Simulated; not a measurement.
# Tl3C3, a composed functional: a self-consistent calculation at fixed positions

Program: an electronic-structure code (development build), plane waves with its own PAW datasets. The cell is a slab in vacuum. It was generated, and needn't be a real material.

## Input

Lengths are in Å, energies in eV and positions fractional. Keys for the starting density, mixing and convergence are left out.

```yaml
crystal:
  lattice:
    - [3.937234, 0.0, 0.0]
    - [0.171805, -3.796844, 0.0]
    - [0.0, 0.0, 27.96476541]
  atoms:
    - { symbol: Tl, position: [0.959264, 0.995254, 0.30395392] }
    - { symbol: Tl, position: [0.935314, 0.945777, 0.46128915] }
    - { symbol: Tl, position: [0.843315, 0.032228, 0.60474813] }
    - { symbol: C, position: [0.484492, 0.595044, 0.40362759] }
    - { symbol: C, position: [0.404505, 0.494782, 0.54803881] }
    - { symbol: C, position: [0.410555, 0.659469, 0.69604608] }
kpoints:
  mp_grid: { grid: [5, 5, 1], shift: [0.0, 0.0, 0.0] }
magnetization:
  spin_polarized: false
scf:
  occupations: { method: fermi_dirac, width: 0.0494 }
  lower_state_search: "off"
hamiltonian:
  pseudopotentials: { kind: paw }
  xc: { exchange: r2scan, correlation: pbe }
efield:
  axis: 3
  dipole_correction: true
basis:
  ecutwfc: 500
```

## Result

- Free energy: -35102.3483 eV per cell, -5850.3914 eV per atom (its zero depends on the PAW datasets)
- Energy extrapolated to zero smearing: -35102.3083 eV per cell
- Valence electrons: 51
- k-points at the start of the run: 13
- Spin: not polarised

Electrons near each atom are the smooth valence density's integral over a sphere (radii in Å: Tl 1.40, C 1.06). The spheres may overlap, only waves up to 11 Å⁻¹ are summed, and the values aren't ionic charges.

| Atom | Electrons |
|---|---|
| Tl 1 | 11.10 |
| Tl 2 | 11.07 |
| Tl 3 | 11.07 |
| C 4 | 2.96 |
| C 5 | 2.95 |
| C 6 | 2.84 |

Long-wave Fourier components of the smooth valence density, as its integral over the cell times exp(-iG·r), in electrons:

| h k l | d, Å | Re | Im |
|---|---|---|---|
| 0 0 1 | 27.965 | -35.4 | -4.69 |
| 0 0 2 | 13.982 | 6.07 | 0.66 |
| 0 0 3 | 9.322 | 7.76 | 6.58 |
| 0 0 4 | 6.991 | -1.83 | -4.73 |
| 0 0 5 | 5.593 | -3.79 | -7.46 |
| 0 0 6 | 4.661 | -3.43 | 17.9 |
| 0 0 7 | 3.995 | 12.9 | -16.8 |
| 1 0 0 | 3.933 | 13.7 | 9.55 |
| 1 0 1 | 3.895 | -8.81 | -15.6 |
| 1 0 -1 | 3.895 | -9.10 | 0.56 |
| 0 1 0 | 3.797 | 18.3 | 5.05 |
| 1 0 2 | 3.786 | 2.98 | 7.10 |
| 1 0 -2 | 3.786 | -1.88 | -1.54 |
| 0 1 1 | 3.762 | -11.3 | -9.01 |

This state isn't known to be the ground state.
